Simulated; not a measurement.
# N2Ag2Si2, r2SCAN: a self-consistent calculation at fixed positions

Program: an electronic-structure code (development build), plane waves with its own PAW datasets. The cell is a known structure type with other elements put in, then strained and with its atoms displaced. It was generated, and needn't be a real material.

## Input

Lengths are in Å, energies in eV and positions fractional. Keys for the starting density, mixing and convergence are left out.

```yaml
crystal:
  lattice:
    - [3.525905, -0.033412, 0.047392]
    - [-0.033412, 3.639578, 0.024157]
    - [0.089489, 0.045615, 7.000039]
  atoms:
    - { symbol: "N", position: [0.72687, 0.232518, 0.997963] }
    - { symbol: "N", position: [0.292806, 0.771958, 0.010424] }
    - { symbol: Ag, position: [0.294739, 0.167266, 0.637366] }
    - { symbol: Ag, position: [0.781297, 0.739167, 0.343726] }
    - { symbol: Si, position: [0.249208, 0.250947, 0.23141] }
    - { symbol: Si, position: [0.679081, 0.777554, 0.773319] }
kpoints:
  mp_grid: { grid: [5, 5, 3], shift: [0.5, 0.0, 0.5] }
magnetization:
  spin_polarized: false
scf:
  occupations: { method: fermi_dirac }
  lower_state_search: "off"
hamiltonian:
  pseudopotentials: { kind: paw }
  xc: r2scan
basis:
  ecutwfc: 500
```

## Result

- Free energy: -17246.7643 eV per cell, -2874.4607 eV per atom (its zero depends on the PAW datasets)
- Energy extrapolated to zero smearing: -17246.7133 eV per cell
- Valence electrons: 56
- k-points at the start of the run: 38
- Spin: not polarised

Electrons near each atom are the smooth valence density's integral over a sphere (radii in Å: N 1.02, Ag 1.40, Si 1.40). The spheres may overlap, only waves up to 11 Å⁻¹ are summed, and the values aren't ionic charges.

| Atom | Electrons |
|---|---|
| N 1 | 4.39 |
| N 2 | 4.44 |
| Ag 3 | 18.19 |
| Ag 4 | 18.09 |
| Si 5 | 3.08 |
| Si 6 | 3.33 |

Long-wave Fourier components of the smooth valence density, as its integral over the cell times exp(-iG·r), in electrons:

| h k l | d, Å | Re | Im |
|---|---|---|---|
| 0 0 1 | 6.998 | -10.9 | -1.50 |
| 0 1 0 | 3.639 | 7.32 | 1.86 |
| 1 0 0 | 3.525 | -3.29 | 0.24 |
| 0 0 2 | 3.499 | -2.92 | -1.16 |
| 0 1 1 | 3.247 | 14.7 | 6.16 |
| 0 1 -1 | 3.211 | -20.5 | -5.86 |
| 1 0 1 | 3.182 | 17.4 | -4.28 |
| 1 0 -1 | 3.115 | -18.2 | 6.44 |
| 1 -1 0 | 2.556 | 13.6 | -10.3 |
| 0 1 2 | 2.539 | -19.2 | -8.88 |
| 1 0 2 | 2.517 | -22.0 | 2.73 |
| 1 1 0 | 2.508 | -16.9 | -1.70 |
| 0 1 -2 | 2.505 | 19.0 | 3.38 |
| 1 0 -2 | 2.451 | 18.9 | -7.23 |

This state isn't known to be the ground state.
